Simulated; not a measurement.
# Mg4Au4Eu4, PBE: a self-consistent calculation at fixed positions

Program: an electronic-structure code (development build), plane waves with its own PAW datasets. The cell is a known structure type with other elements put in, then strained and with its atoms displaced. It was generated, and needn't be a real material.

## Input

Lengths are in Å, energies in eV and positions fractional. Keys for the starting density, mixing and convergence are left out.

```yaml
crystal:
  lattice:
    - [7.566327, 0.101242, -0.139345]
    - [0.059128, 4.55212, -0.035212]
    - [-0.160125, -0.069282, 8.692236]
  atoms:
    - { symbol: Mg, position: [0.108154, 0.246427, 0.085422] }
    - { symbol: Mg, position: [0.333333, 0.742269, 0.562997] }
    - { symbol: Mg, position: [0.612951, 0.262276, 0.417633] }
    - { symbol: Mg, position: [0.860639, 0.791152, 0.919017] }
    - { symbol: Au, position: [0.307268, 0.197814, 0.363458] }
    - { symbol: Au, position: [0.184626, 0.734232, 0.828976] }
    - { symbol: Au, position: [0.791241, 0.319919, 0.100794] }
    - { symbol: Au, position: [0.735095, 0.800998, 0.63521] }
    - { symbol: Eu, position: [0.008539, 0.233671, 0.697731] }
    - { symbol: Eu, position: [0.430465, 0.767518, 0.178256] }
    - { symbol: Eu, position: [0.502695, 0.281163, 0.851686] }
    - { symbol: Eu, position: [0.903024, 0.850243, 0.363275] }
kpoints:
  mp_grid: { grid: [3, 4, 2], shift: [0.0, 0.5, 0.0] }
magnetization:
  spin_polarized: false
scf:
  occupations: { method: fermi_dirac }
  lower_state_search: "off"
hamiltonian:
  pseudopotentials: { kind: paw }
  xc: pbe
basis:
  ecutwfc: 420
```

## Result

- Free energy: -95336.8541 eV per cell, -7944.7378 eV per atom (its zero depends on the PAW datasets)
- Energy extrapolated to zero smearing: -95335.0871 eV per cell
- Valence electrons: 184
- k-points at the start of the run: 12
- Spin: not polarised

Electrons near each atom are the smooth valence density's integral over a sphere (radii in Å: Mg 1.40, Au 1.40, Eu 1.40). The spheres may overlap, only waves up to 11 Å⁻¹ are summed, and the values aren't ionic charges.

| Atom | Electrons |
|---|---|
| Mg 1 | 9.09 |
| Mg 2 | 9.00 |
| Mg 3 | 9.18 |
| Mg 4 | 9.14 |
| Au 5 | 17.99 |
| Au 6 | 17.97 |
| Au 7 | 17.90 |
| Au 8 | 17.93 |
| Eu 9 | 14.82 |
| Eu 10 | 14.78 |
| Eu 11 | 14.70 |
| Eu 12 | 14.79 |

Long-wave Fourier components of the smooth valence density, as its integral over the cell times exp(-iG·r), in electrons:

| h k l | d, Å | Re | Im |
|---|---|---|---|
| 0 0 1 | 8.687 | -0.26 | 5.22 |
| 1 0 0 | 7.561 | 3.86 | 2.96 |
| 1 0 -1 | 5.809 | 6.51 | -11.6 |
| 1 0 1 | 5.603 | 5.82 | 12.8 |
| 0 1 0 | 4.551 | 10.8 | -1.11 |
| 0 0 2 | 4.343 | -12.7 | 6.12 |
| 0 1 -1 | 4.056 | 2.54 | -4.79 |
| 0 1 1 | 4.006 | -31.9 | -12.5 |
| 1 1 0 | 3.944 | 5.58 | 3.99 |
| 1 -1 0 | 3.855 | 6.27 | -3.33 |
| 1 0 -2 | 3.827 | -22.9 | 18.7 |
| 2 0 0 | 3.780 | -14.0 | 20.5 |
| 1 0 2 | 3.708 | 18.3 | 5.95 |
| 1 1 -1 | 3.635 | 29.6 | -13.1 |

This state isn't known to be the ground state.
